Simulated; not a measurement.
# Tl2Ga2Se4, r2SCAN: a self-consistent calculation at fixed positions

Program: an electronic-structure code (development build), plane waves with its own PAW datasets. The cell matches entry 7221239 of the Crystallography Open Database, at 1.002 times its volume per atom.

## Input

Lengths are in Å, energies in eV and positions fractional. Keys for the starting density, mixing and convergence are left out.

```yaml
crystal:
  lattice:
    - [0.0, 0.0, 6.420784]
    - [4.028874, -4.028874, 3.210392]
    - [4.028874, 4.028874, -3.210392]
  atoms:
    - { symbol: Tl, position: [0.25, 0.0, 0.0] }
    - { symbol: Tl, position: [0.75, 0.0, 0.0] }
    - { symbol: Ga, position: [0.75, 0.5, 0.5] }
    - { symbol: Ga, position: [0.25, 0.5, 0.5] }
    - { symbol: Se, position: [0.657, 0.5, 0.814] }
    - { symbol: Se, position: [0.157, 0.186, 0.5] }
    - { symbol: Se, position: [0.343, 0.5, 0.186] }
    - { symbol: Se, position: [0.843, 0.814, 0.5] }
kpoints:
  mp_grid: { grid: [4, 3, 3], shift: [0.5, 0.0, 0.0] }
magnetization:
  spin_polarized: false
scf:
  occupations: { method: fermi_dirac }
  lower_state_search: "off"
hamiltonian:
  pseudopotentials: { kind: paw }
  xc: r2scan
basis:
  ecutwfc: 500
```

## Result

- Free energy: -52415.6274 eV per cell, -6551.9534 eV per atom (its zero depends on the PAW datasets)
- Energy extrapolated to zero smearing: -52415.6273 eV per cell
- Valence electrons: 116
- k-points at the start of the run: 12
- Spin: not polarised

Electrons near each atom are the smooth valence density's integral over a sphere (radii in Å: Tl 1.40, Ga 1.40, Se 1.40). The spheres may overlap, only waves up to 11 Å⁻¹ are summed, and the values aren't ionic charges.

| Atom | Electrons |
|---|---|
| Tl 1 | 11.11 |
| Tl 2 | 11.11 |
| Ga 3 | 12.20 |
| Ga 4 | 12.20 |
| Se 5 | 15.12 |
| Se 6 | 15.12 |
| Se 7 | 15.12 |
| Se 8 | 15.12 |

Long-wave Fourier components of the smooth valence density, as its integral over the cell times exp(-iG·r), in electrons:

| h k l | d, Å | Re | Im |
|---|---|---|---|
| 0 0 1 | 5.698 | -19.0 | 0.00 |
| 0 1 0 | 5.698 | -19.0 | 0.00 |
| 0 1 1 | 4.029 | 18.4 | 0.00 |
| 0 1 -1 | 4.029 | 18.4 | 0.00 |
| 2 1 -1 | 3.210 | 12.4 | 0.00 |
| 1 0 1 | 3.143 | -34.5 | 0.00 |
| 1 0 -2 | 3.143 | 34.5 | 0.00 |
| 1 1 1 | 3.143 | 34.5 | 0.00 |
| 1 1 -2 | 3.143 | -34.5 | 0.00 |
| 1 2 0 | 3.143 | -34.5 | 0.00 |
| 1 2 -1 | 3.143 | 34.5 | 0.00 |
| 1 -1 0 | 3.143 | 34.5 | 0.00 |
| 1 -1 -1 | 3.143 | -34.5 | 0.00 |
| 0 0 2 | 2.849 | 36.9 | 0.00 |

This state isn't known to be the ground state.
